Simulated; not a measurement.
# SnOYb3, LDA with spin-orbit coupling: a self-consistent calculation at fixed positions

Program: an electronic-structure code (development build), plane waves with its own PAW datasets. The cell is strained, with displaced atoms. It was generated, and needn't be a real material.

## Input

Lengths are in Å, energies in eV and positions fractional. Keys for the starting density, mixing and convergence are left out.

```yaml
crystal:
  lattice:
    - [4.702683, -0.058569, -0.035299]
    - [-0.058569, 5.071216, 0.110784]
    - [-0.035299, 0.110784, 4.958769]
  atoms:
    - { symbol: Sn, position: [0.017693, 0.981008, 0.012402] }
    - { symbol: O, position: [0.465861, 0.519614, 0.479308] }
    - { symbol: Yb, position: [0.988178, 0.500635, 0.554603], spin: 1, spin_axis: [-0.00712, 0.02233, 0.99973] }
    - { symbol: Yb, position: [0.450426, 0.005963, 0.44945], spin: 1, spin_axis: [-0.00712, 0.02233, 0.99973] }
    - { symbol: Yb, position: [0.528139, 0.544554, 0.97699], spin: 1, spin_axis: [-0.00712, 0.02233, 0.99973] }
kpoints:
  mp_grid: { grid: [4, 4, 4], shift: [0.0, 0.0, 0.0] }
magnetization:
  noncollinear: true
  spin_orbit: true
scf:
  occupations: { method: fermi_dirac }
hamiltonian:
  pseudopotentials: { kind: paw_fr }
  xc: lda
basis:
  ecutwfc: 420
```

## Result

- Free energy: -47169.4742 eV per cell, -9433.8948 eV per atom (its zero depends on the PAW datasets)
- Energy extrapolated to zero smearing: -47169.3542 eV per cell
- Valence electrons: 92
- k-points at the start of the run: 64
- Spin: spinor wavefunctions, with every site's spin moment under 0.01 μB

Electrons near each atom are the smooth valence density's integral over a sphere (radii in Å: Sn 1.40, O 0.95, Yb 1.40). The spheres may overlap, only waves up to 11 Å⁻¹ are summed, and the values aren't ionic charges.

| Atom | Electrons |
|---|---|
| Sn 1 | 12.35 |
| O 2 | 5.60 |
| Yb 3 | 22.13 |
| Yb 4 | 22.07 |
| Yb 5 | 22.09 |

Long-wave Fourier components of the smooth valence density, as its integral over the cell times exp(-iG·r), in electrons:

| h k l | d, Å | Re | Im |
|---|---|---|---|
| 0 1 0 | 5.066 | -13.8 | 7.04 |
| 0 0 1 | 4.955 | -12.4 | 1.86 |
| 1 0 0 | 4.701 | -13.0 | -3.51 |
| 0 1 1 | 3.623 | -3.92 | -8.34 |
| 1 -1 0 | 3.487 | -3.21 | -6.15 |
| 0 1 -1 | 3.467 | -2.37 | 20.0 |
| 1 0 -1 | 3.434 | -1.30 | -1.58 |
| 1 1 0 | 3.406 | -4.88 | -13.3 |
| 1 0 1 | 3.387 | -6.94 | 15.5 |
| 1 -1 -1 | 2.908 | 50.5 | 4.32 |
| 1 1 1 | 2.833 | 47.0 | -1.80 |
| 1 -1 1 | 2.799 | 46.3 | 5.22 |
| 1 1 -1 | 2.782 | 46.2 | -2.44 |
| 0 2 0 | 2.533 | 52.4 | -8.37 |

This state isn't known to be the ground state.
